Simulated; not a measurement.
# Rh3Mo, PBE: a self-consistent calculation at fixed positions

Program: an electronic-structure code (development build), plane waves with its own PAW datasets. The cell is a known structure type with other elements put in, at an estimated volume. It was generated, and needn't be a real material.

## Input

Lengths are in Å, energies in eV and positions fractional. Keys for the starting density, mixing and convergence are left out.

```yaml
crystal:
  lattice:
    - [3.877108, 0.0, 0.0]
    - [0.0, 3.877108, 0.0]
    - [0.0, 0.0, 3.877108]
  atoms:
    - { symbol: Rh, position: [0.0, 0.5, 0.5] }
    - { symbol: Rh, position: [0.5, 0.0, 0.5] }
    - { symbol: Rh, position: [0.5, 0.5, 0.0] }
    - { symbol: Mo, position: [0.0, 0.0, 0.0] }
kpoints:
  mp_grid: { grid: [5, 5, 5], shift: [0.0, 0.0, 0.0] }
magnetization:
  spin_polarized: false
scf:
  occupations: { method: fermi_dirac }
  lower_state_search: "off"
hamiltonian:
  pseudopotentials: { kind: paw }
  xc: pbe
basis:
  ecutwfc: 420
```

## Result

- Free energy: -24165.5097 eV per cell, -6041.3774 eV per atom (its zero depends on the PAW datasets)
- Energy extrapolated to zero smearing: -24165.4506 eV per cell
- Valence electrons: 65
- k-points at the start of the run: 10
- Spin: not polarised

Electrons near each atom are the smooth valence density's integral over a sphere (radii in Å: Rh 1.40, Mo 1.40). The spheres may overlap, only waves up to 11 Å⁻¹ are summed, and the values aren't ionic charges.

| Atom | Electrons |
|---|---|
| Rh 1 | 16.42 |
| Rh 2 | 16.42 |
| Rh 3 | 16.42 |
| Mo 4 | 12.62 |

Long-wave Fourier components of the smooth valence density, as its integral over the cell times exp(-iG·r), in electrons:

| h k l | d, Å | Re | Im |
|---|---|---|---|
| 0 0 1 | 3.877 | -3.20 | 0.00 |
| 0 1 0 | 3.877 | -3.20 | 0.00 |
| 1 0 0 | 3.877 | -3.20 | 0.00 |
| 0 1 1 | 2.741 | -2.93 | 0.00 |
| 0 1 -1 | 2.741 | -2.93 | 0.00 |
| 1 0 1 | 2.741 | -2.93 | 0.00 |
| 1 0 -1 | 2.741 | -2.93 | 0.00 |
| 1 1 0 | 2.741 | -2.93 | 0.00 |
| 1 -1 0 | 2.741 | -2.93 | 0.00 |
| 1 1 1 | 2.238 | 28.5 | 0.00 |
| 1 1 -1 | 2.238 | 28.5 | 0.00 |
| 1 -1 1 | 2.238 | 28.5 | 0.00 |
| 1 -1 -1 | 2.238 | 28.5 | 0.00 |
| 0 0 2 | 1.939 | 23.0 | 0.00 |

This state isn't known to be the ground state.
